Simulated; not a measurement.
# GeCs2F6, revPBE: a self-consistent calculation at fixed positions

Program: an electronic-structure code (development build), plane waves with its own PAW datasets. The cell matches entry 1010607 of the Crystallography Open Database, at 0.997 times its volume per atom.

## Input

Lengths are in Å, energies in eV and positions fractional. Keys for the starting density, mixing and convergence are left out.

```yaml
crystal:
  lattice:
    - [0.0, 4.49027082, 4.49027082]
    - [4.49027082, 0.0, 4.49027082]
    - [4.49027082, 4.49027082, 0.0]
  atoms:
    - { symbol: Ge, position: [0.0, 0.0, 0.0] }
    - { symbol: Cs, position: [0.25, 0.25, 0.25] }
    - { symbol: Cs, position: [0.75, 0.75, 0.75] }
    - { symbol: F, position: [0.8, 0.2, 0.2] }
    - { symbol: F, position: [0.2, 0.8, 0.2] }
    - { symbol: F, position: [0.2, 0.8, 0.8] }
    - { symbol: F, position: [0.8, 0.2, 0.8] }
    - { symbol: F, position: [0.2, 0.2, 0.8] }
    - { symbol: F, position: [0.8, 0.8, 0.2] }
kpoints:
  mp_grid: { grid: [4, 4, 4], shift: [0.0, 0.0, 0.0] }
magnetization:
  spin_polarized: false
scf:
  occupations: { method: fermi_dirac }
  lower_state_search: "off"
hamiltonian:
  pseudopotentials: { kind: paw }
  xc: revpbe
basis:
  ecutwfc: 420
```

## Result

- Free energy: -20521.4794 eV per cell, -2280.1644 eV per atom (its zero depends on the PAW datasets)
- Energy extrapolated to zero smearing: -20521.4794 eV per cell
- Valence electrons: 74
- k-points at the start of the run: 8
- Spin: not polarised

Electrons near each atom are the smooth valence density's integral over a sphere (radii in Å: Ge 1.40, Cs 1.40, F 0.96). The spheres may overlap, only waves up to 11 Å⁻¹ are summed, and the values aren't ionic charges.

| Atom | Electrons |
|---|---|
| Ge 1 | 15.42 |
| Cs 2 | 6.67 |
| Cs 3 | 6.67 |
| F 4 | 6.76 |
| F 5 | 6.76 |
| F 6 | 6.76 |
| F 7 | 6.76 |
| F 8 | 6.76 |
| F 9 | 6.76 |

Long-wave Fourier components of the smooth valence density, as its integral over the cell times exp(-iG·r), in electrons:

| h k l | d, Å | Re | Im |
|---|---|---|---|
| 0 0 1 | 5.185 | 23.8 | 0.00 |
| 0 1 0 | 5.185 | 23.8 | 0.00 |
| 1 0 0 | 5.185 | 23.8 | 0.00 |
| 1 1 1 | 5.185 | 23.8 | 0.00 |
| 0 1 1 | 4.490 | 15.8 | 0.00 |
| 1 0 1 | 4.490 | 15.8 | 0.00 |
| 1 1 0 | 4.490 | 15.8 | 0.00 |
| 1 2 1 | 3.175 | 9.39 | 0.00 |
| 2 1 1 | 3.175 | 9.39 | 0.00 |
| 0 1 -1 | 3.175 | 9.39 | 0.00 |
| 1 0 -1 | 3.175 | 9.39 | 0.00 |
| 1 1 2 | 3.175 | 9.39 | 0.00 |
| 1 -1 0 | 3.175 | 9.39 | 0.00 |
| 0 1 2 | 2.708 | 6.91 | 0.00 |

This state isn't known to be the ground state.
